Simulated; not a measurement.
# Ti2N2Br2, PBE: a self-consistent calculation at fixed positions

Program: an electronic-structure code (development build), plane waves with its own PAW datasets. The cell is strained, with displaced atoms. It was generated, and needn't be a real material.

## Input

Lengths are in Å, energies in eV and positions fractional. Keys for the starting density, mixing and convergence are left out.

```yaml
crystal:
  lattice:
    - [3.980531, -0.071777, 0.058492]
    - [-0.061212, 3.374329, -0.03862]
    - [0.124105, -0.096083, 8.416982]
  atoms:
    - { symbol: Ti, position: [0.024688, 0.523927, 0.069121] }
    - { symbol: Ti, position: [0.571578, 0.951583, 0.909481] }
    - { symbol: "N", position: [0.033612, 0.038534, 0.98667] }
    - { symbol: "N", position: [0.580351, 0.498912, 0.04188] }
    - { symbol: Br, position: [0.038028, 0.982694, 0.324361] }
    - { symbol: Br, position: [0.549843, 0.451696, 0.699294] }
kpoints:
  mp_grid: { grid: [5, 5, 2], shift: [0.0, 0.5, 0.5] }
magnetization:
  spin_polarized: false
scf:
  occupations: { method: fermi_dirac }
  lower_state_search: "off"
hamiltonian:
  pseudopotentials: { kind: paw }
  xc: pbe
basis:
  ecutwfc: 420
```

## Result

- Free energy: -11340.1635 eV per cell, -1890.0273 eV per atom (its zero depends on the PAW datasets)
- Energy extrapolated to zero smearing: -11340.1618 eV per cell
- Valence electrons: 48
- k-points at the start of the run: 25
- Spin: not polarised

Electrons near each atom are the smooth valence density's integral over a sphere (radii in Å: Ti 1.40, N 1.02, Br 1.40). The spheres may overlap, only waves up to 11 Å⁻¹ are summed, and the values aren't ionic charges.

| Atom | Electrons |
|---|---|
| Ti 1 | 12.37 |
| Ti 2 | 11.62 |
| N 3 | 5.17 |
| N 4 | 5.06 |
| Br 5 | 6.07 |
| Br 6 | 6.20 |

Long-wave Fourier components of the smooth valence density, as the integral over the cell of the density times exp(-iG·r), in electrons:

| h k l | d, Å | Re | Im |
|---|---|---|---|
| 0 0 1 | 8.413 | 23.8 | 0.69 |
| 0 0 2 | 4.206 | 11.0 | 0.93 |
| 1 0 0 | 3.977 | 1.31 | 3.90 |
| 1 0 1 | 3.636 | -2.67 | -9.97 |
| 1 0 -1 | 3.556 | 4.86 | 15.6 |
| 0 1 0 | 3.372 | -0.23 | 1.97 |
| 0 1 -1 | 3.154 | -1.72 | -0.35 |
| 0 1 1 | 3.106 | -0.61 | 4.71 |
| 1 0 2 | 2.933 | 1.45 | -4.50 |
| 1 0 -2 | 2.849 | 4.76 | 6.62 |
| 0 0 3 | 2.804 | 11.0 | -2.34 |
| 0 1 -2 | 2.660 | 0.57 | -14.5 |
| 1 -1 0 | 2.619 | -1.62 | 1.06 |
| 0 1 2 | 2.603 | -2.27 | 16.3 |

This state isn't known to be the ground state.
